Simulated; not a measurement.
# LiAlF4, Hartree-Fock: a self-consistent calculation at fixed positions

Program: an electronic-structure code (development build), plane waves with its own PAW datasets. The cell is a known structure type with other elements put in, at an estimated volume. It was generated, and needn't be a real material.

## Input

Lengths are in Å, energies in eV and positions fractional. Keys for the starting density, mixing and convergence are left out.

```yaml
crystal:
  lattice:
    - [3.37209, 0.0, 0.0]
    - [0.0, 3.37209, 0.0]
    - [0.0, 0.0, 5.933484]
  atoms:
    - { symbol: Li, position: [0.5, 0.5, 0.5] }
    - { symbol: Al, position: [0.0, 0.0, 0.0] }
    - { symbol: F, position: [0.5, 0.0, 0.0] }
    - { symbol: F, position: [0.0, 0.5, 0.0] }
    - { symbol: F, position: [0.0, 0.0, 0.2728] }
    - { symbol: F, position: [0.0, 0.0, 0.7272] }
kpoints:
  mp_grid: { grid: [4, 4, 2], shift: [0, 0, 0] }
magnetization:
  spin_polarized: false
scf:
  occupations: { method: fermi_dirac, width: 0.0223 }
hamiltonian:
  pseudopotentials: { kind: paw }
  xc: hf
basis:
  ecutwfc: 420
```

## Result

The hybrid ran on the mesh above. Its free energy and density were then corrected to a 5×5×3 mesh, by adding the change that a PBE run showed between the two meshes.

- Free energy: -3936.5323 eV per cell, -656.0887 eV per atom (its zero depends on the PAW datasets)
- Valence electrons: 34
- k-points at the start of the run: 12
- Spin: not polarised

Electrons near each atom are the smooth valence density's integral over a sphere (radii in Å: Li 1.40, Al 1.40, F 0.96). The spheres may overlap, only waves up to 11 Å⁻¹ are summed, and the values aren't ionic charges.

| Atom | Electrons |
|---|---|
| Li 1 | 2.08 |
| Al 2 | 8.01 |
| F 3 | 7.03 |
| F 4 | 7.03 |
| F 5 | 6.94 |
| F 6 | 6.94 |

Long-wave Fourier components of the smooth valence density, as its integral over the cell times exp(-iG·r), in electrons:

| h k l | d, Å | Re | Im |
|---|---|---|---|
| 0 0 1 | 5.934 | 10.9 | 0.00 |
| 0 1 0 | 3.372 | 10.7 | 0.00 |
| 1 0 0 | 3.372 | 10.7 | 0.00 |
| 0 0 2 | 2.967 | 2.52 | 0.00 |
| 0 1 1 | 2.932 | 0.49 | 0.00 |
| 0 1 -1 | 2.932 | 0.49 | 0.00 |
| 1 0 1 | 2.932 | 0.49 | 0.00 |
| 1 0 -1 | 2.932 | 0.49 | 0.00 |
| 1 1 0 | 2.384 | 1.69 | 0.00 |
| 1 -1 0 | 2.384 | 1.69 | 0.00 |
| 0 1 2 | 2.227 | -10.3 | 0.00 |
| 0 1 -2 | 2.227 | -10.3 | 0.00 |
| 1 0 2 | 2.227 | -10.3 | 0.00 |
| 1 0 -2 | 2.227 | -10.3 | 0.00 |

This state isn't known to be the ground state.
